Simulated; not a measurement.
# SiCa, r2SCAN: a self-consistent calculation at fixed positions

Program: an electronic-structure code (development build), plane waves with its own PAW datasets. The system is an isolated atom, molecule or cluster in a periodic box.

## Input

Lengths are in Å, energies in eV and positions fractional. Keys for the starting density, mixing and convergence are left out.

```yaml
crystal:
  lattice:
    - [9.636424, 0.0, 0.0]
    - [0.0, 10.648346, 0.0]
    - [0.0, 0.0, 10.096366]
  atoms:
    - { symbol: Si, position: [0.489331, 0.105071, 0.01919] }
    - { symbol: Ca, position: [0.464734, 0.317977, 0.138229] }
kpoints:
  mp_grid: { grid: [1, 1, 1], shift: [0.0, 0.0, 0.0] }
magnetization:
  spin_polarized: false
scf:
  occupations: { method: fermi_dirac }
  lower_state_search: "off"
hamiltonian:
  pseudopotentials: { kind: paw }
  xc: r2scan
basis:
  ecutwfc: 500
```

## Result

- Free energy: -2455.0562 eV per cell, -1227.5281 eV per atom (its zero depends on the PAW datasets)
- Energy extrapolated to zero smearing: -2454.9110 eV per cell
- Valence electrons: 14
- k-points at the start of the run: 1
- Spin: not polarised

Electrons near each atom are the smooth valence density's integral over a sphere (radii in Å: Si 1.40, Ca 1.40). The spheres may overlap, only waves up to 11 Å⁻¹ are summed, and the values aren't ionic charges.

| Atom | Electrons |
|---|---|
| Si 1 | 2.82 |
| Ca 2 | 8.43 |

Long-wave Fourier components of the smooth valence density, as its integral over the cell times exp(-iG·r), in electrons:

| h k l | d, Å | Re | Im |
|---|---|---|---|
| 0 1 0 | 10.648 | -0.53 | -10.6 |
| 0 0 1 | 10.096 | 9.66 | -7.27 |
| 1 0 0 | 9.636 | -12.5 | -2.21 |
| 0 1 1 | 7.327 | -5.60 | -4.87 |
| 0 1 -1 | 7.327 | 6.61 | -9.45 |
| 1 1 0 | 7.145 | -1.14 | 10.2 |
| 1 -1 0 | 7.145 | 2.49 | -9.01 |
| 1 0 1 | 6.971 | -10.1 | 5.24 |
| 1 0 -1 | 6.971 | -7.20 | -8.06 |
| 1 1 1 | 5.832 | 4.71 | 5.83 |
| 1 1 -1 | 5.832 | -7.61 | 7.69 |
| 1 -1 1 | 5.832 | -4.22 | -9.54 |
| 1 -1 -1 | 5.832 | 5.95 | -2.80 |
| 0 2 0 | 5.324 | -4.51 | 3.00 |

This state isn't known to be the ground state.
